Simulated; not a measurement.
# Cu2Si2Ce2, r2SCAN: a self-consistent calculation at fixed positions

Program: an electronic-structure code (development build), plane waves with its own PAW datasets. The cell is a slab in vacuum. It was generated, and needn't be a real material.

## Input

Lengths are in Å, energies in eV and positions fractional. Keys for the starting density, mixing and convergence are left out.

```yaml
crystal:
  lattice:
    - [7.90085, 0.0, 0.0]
    - [-0.027743, -4.183111, 0.0]
    - [0.0, 0.0, 12.34513]
  atoms:
    - { symbol: Cu, position: [0.728291, 0.384685, 0.138111], spin: 1.0 }
    - { symbol: Cu, position: [0.237424, 0.880134, 0.2621], spin: 1.0 }
    - { symbol: Si, position: [0.229192, 0.440317, 0.158228] }
    - { symbol: Si, position: [0.7172, 0.918286, 0.257266] }
    - { symbol: Ce, position: [0.021999, 0.888883, 0.032945], spin: 1.0 }
    - { symbol: Ce, position: [0.480562, 0.913763, 0.047286], spin: 1.0 }
kpoints:
  mp_grid: { grid: [3, 4, 1], shift: [0.5, 0.5, 0.0] }
magnetization:
  spin_polarized: true
scf:
  occupations: { method: fermi_dirac }
hamiltonian:
  pseudopotentials: { kind: paw }
  xc: r2scan
basis:
  ecutwfc: 500
```

## Result

- Free energy: -27715.1031 eV per cell, -4619.1838 eV per atom (its zero depends on the PAW datasets)
- Energy extrapolated to zero smearing: -27714.9931 eV per cell
- Valence electrons: 70
- k-points at the start of the run: 6
- Spin: collinear
- Total spin moment of the cell: about 3.9 μB

Electrons near each atom are the smooth valence density's integral over a sphere (radii in Å: Cu 1.40, Si 1.40, Ce 1.40). The spheres may overlap, only waves up to 11 Å⁻¹ are summed, and the values aren't ionic charges. The spin moments are the program's own, from other spheres that don't overlap.

| Atom | Electrons | Spin moment, μB |
|---|---|---|
| Cu 1 | 18.39 | 0.06 |
| Cu 2 | 18.29 | -0.01 |
| Si 3 | 3.25 | -0.02 |
| Si 4 | 2.82 | 0.21 |
| Ce 5 | 9.27 | 1.21 |
| Ce 6 | 9.29 | 1.22 |

Long-wave Fourier components of the smooth valence density, as its integral over the cell times exp(-iG·r), in electrons:

| h k l | d, Å | Re | Im |
|---|---|---|---|
| 0 0 1 | 12.345 | 34.1 | -45.5 |
| 1 0 0 | 7.901 | -1.34 | -2.77 |
| 1 0 1 | 6.655 | -5.63 | 10.0 |
| 1 0 -1 | 6.655 | 3.16 | 6.92 |
| 0 0 2 | 6.173 | -8.53 | -26.6 |
| 1 0 2 | 4.864 | 15.7 | 14.2 |
| 1 0 -2 | 4.864 | -15.5 | 7.48 |
| 0 1 0 | 4.183 | 10.4 | 8.44 |
| 0 0 3 | 4.115 | -2.28 | -0.66 |
| 0 1 1 | 3.962 | 5.55 | -6.12 |
| 0 1 -1 | 3.962 | -4.59 | 4.43 |
| 2 0 0 | 3.950 | -22.6 | -8.40 |
| 2 0 1 | 3.762 | -5.09 | 24.0 |
| 2 0 -1 | 3.762 | 8.50 | -30.2 |

This state isn't known to be the ground state. An open f shell has many self-consistent states, and a run often ends in a higher one.
